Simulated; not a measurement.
# Ca4OHf2, revPBE: a self-consistent calculation at fixed positions

Program: an electronic-structure code (development build), plane waves with its own PAW datasets. The cell is a known structure type with other elements put in, then strained and with its atoms displaced. It was generated, and needn't be a real material.

## Input

Lengths are in Å, energies in eV and positions fractional. Keys for the starting density, mixing and convergence are left out.

```yaml
crystal:
  lattice:
    - [0.053595, 4.564785, -0.076386]
    - [4.515711, 0.053595, 0.036639]
    - [2.220641, 2.44264, -7.87184]
  atoms:
    - { symbol: Ca, position: [0.506743, 0.999227, 0.999268] }
    - { symbol: Ca, position: [0.002203, 0.492258, 0.996827] }
    - { symbol: Ca, position: [0.336661, 0.33438, 0.339199] }
    - { symbol: Ca, position: [0.667214, 0.663361, 0.669545] }
    - { symbol: O, position: [0.4945, 0.509352, 0.001712] }
    - { symbol: Hf, position: [0.137291, 0.131837, 0.723878] }
    - { symbol: Hf, position: [0.860097, 0.858036, 0.274401] }
kpoints:
  mp_grid: { grid: [4, 4, 3], shift: [0.5, 0.5, 0.0] }
magnetization:
  spin_polarized: false
scf:
  occupations: { method: fermi_dirac }
  lower_state_search: "off"
hamiltonian:
  pseudopotentials: { kind: paw }
  xc: revpbe
total_charge: -2
basis:
  ecutwfc: 420
```

## Result

- Free energy: -39281.7267 eV per cell, -5611.6752 eV per atom (its zero depends on the PAW datasets)
- Energy extrapolated to zero smearing: -39281.5561 eV per cell
- Valence electrons: 100
- k-points at the start of the run: 24
- Spin: not polarised

Electrons near each atom are the smooth valence density's integral over a sphere (radii in Å: Ca 1.40, O 0.95, Hf 1.40). The spheres may overlap, only waves up to 11 Å⁻¹ are summed, and the values aren't ionic charges.

| Atom | Electrons |
|---|---|
| Ca 1 | 8.97 |
| Ca 2 | 8.95 |
| Ca 3 | 8.70 |
| Ca 4 | 8.70 |
| O 5 | 5.71 |
| Hf 6 | 24.13 |
| Hf 7 | 24.10 |

Long-wave Fourier components of the smooth valence density, as its integral over the cell times exp(-iG·r), in electrons:

| h k l | d, Å | Re | Im |
|---|---|---|---|
| 0 0 1 | 7.848 | 6.97 | 0.38 |
| 1 0 1 | 4.421 | 15.3 | 0.87 |
| 0 1 0 | 4.358 | 14.8 | 0.80 |
| 1 0 0 | 4.341 | 14.5 | 0.34 |
| 0 1 1 | 4.319 | 14.9 | 1.08 |
| 0 0 2 | 3.924 | -26.0 | 0.18 |
| 1 0 2 | 3.498 | -24.6 | -1.15 |
| 0 1 -1 | 3.447 | -24.4 | -0.35 |
| 0 1 2 | 3.390 | -24.4 | -2.00 |
| 1 0 -1 | 3.382 | -24.4 | -0.05 |
| 1 1 1 | 3.248 | 40.8 | 0.97 |
| 1 -1 0 | 3.171 | 40.3 | 0.01 |
| 1 1 2 | 3.014 | -18.1 | -0.37 |
| 1 1 0 | 2.988 | -17.5 | -0.30 |

This state isn't known to be the ground state.
